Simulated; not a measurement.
# KAuSn3, r2SCAN: a self-consistent calculation at fixed positions

Program: an electronic-structure code (development build), plane waves with its own PAW datasets. The cell is a known structure type with other elements put in, at an estimated volume, with no exact symmetry. It was generated, and needn't be a real material.

## Input

Lengths are in Å, energies in eV and positions fractional. Keys for the starting density, mixing and convergence are left out.

```yaml
crystal:
  lattice:
    - [-0.04480723, 4.99544711, 0.0425058]
    - [4.81752082, -0.04480723, -0.00025809]
    - [2.38664384, 2.42806853, -5.49760549]
  atoms:
    - { symbol: K, position: [0.014826, 0.026305, 0.011199] }
    - { symbol: Au, position: [0.413144, 0.356869, 0.250192] }
    - { symbol: Sn, position: [0.601557, 0.610646, 0.810213] }
    - { symbol: Sn, position: [0.259147, 0.716883, 0.517358] }
    - { symbol: Sn, position: [0.769918, 0.184016, 0.531155] }
kpoints:
  mp_grid: { grid: [4, 4, 3], shift: [0.5, 0.5, 0.5] }
magnetization:
  spin_polarized: false
scf:
  occupations: { method: cold, width: 0.0565 }
  lower_state_search: "off"
hamiltonian:
  pseudopotentials: { kind: paw }
  xc: r2scan
basis:
  ecutwfc: 500
```

## Result

- Free energy: -32822.2686 eV per cell, -6564.4537 eV per atom (its zero depends on the PAW datasets)
- Energy extrapolated to zero smearing: -32822.2682 eV per cell
- Valence electrons: 70
- k-points at the start of the run: 24
- Spin: not polarised

Electrons near each atom are the smooth valence density's integral over a sphere (radii in Å: K 1.40, Au 1.40, Sn 1.40). The spheres may overlap, only waves up to 11 Å⁻¹ are summed, and the values aren't ionic charges.

| Atom | Electrons |
|---|---|
| K 1 | 7.86 |
| Au 2 | 17.99 |
| Sn 3 | 12.51 |
| Sn 4 | 12.25 |
| Sn 5 | 12.29 |

Long-wave Fourier components of the smooth valence density, as its integral over the cell times exp(-iG·r), in electrons:

| h k l | d, Å | Re | Im |
|---|---|---|---|
| 0 0 1 | 5.518 | -11.4 | -2.58 |
| 1 0 0 | 4.580 | -14.4 | -2.22 |
| 1 0 1 | 4.521 | -12.1 | 6.73 |
| 0 1 0 | 4.415 | -9.01 | -5.46 |
| 0 1 1 | 4.415 | -16.0 | 2.60 |
| 1 -1 0 | 3.499 | 10.5 | 3.51 |
| 1 1 1 | 3.436 | 9.05 | -5.96 |
| 1 0 -1 | 2.986 | 13.3 | -2.23 |
| 1 -1 -1 | 2.971 | 28.0 | 0.27 |
| 1 -1 1 | 2.939 | 16.8 | -11.4 |
| 1 0 2 | 2.938 | 17.8 | -3.79 |
| 1 1 0 | 2.932 | 23.6 | 5.83 |
| 0 1 -1 | 2.924 | 14.3 | -1.06 |
| 0 1 2 | 2.924 | 13.1 | -0.49 |

This state isn't known to be the ground state.
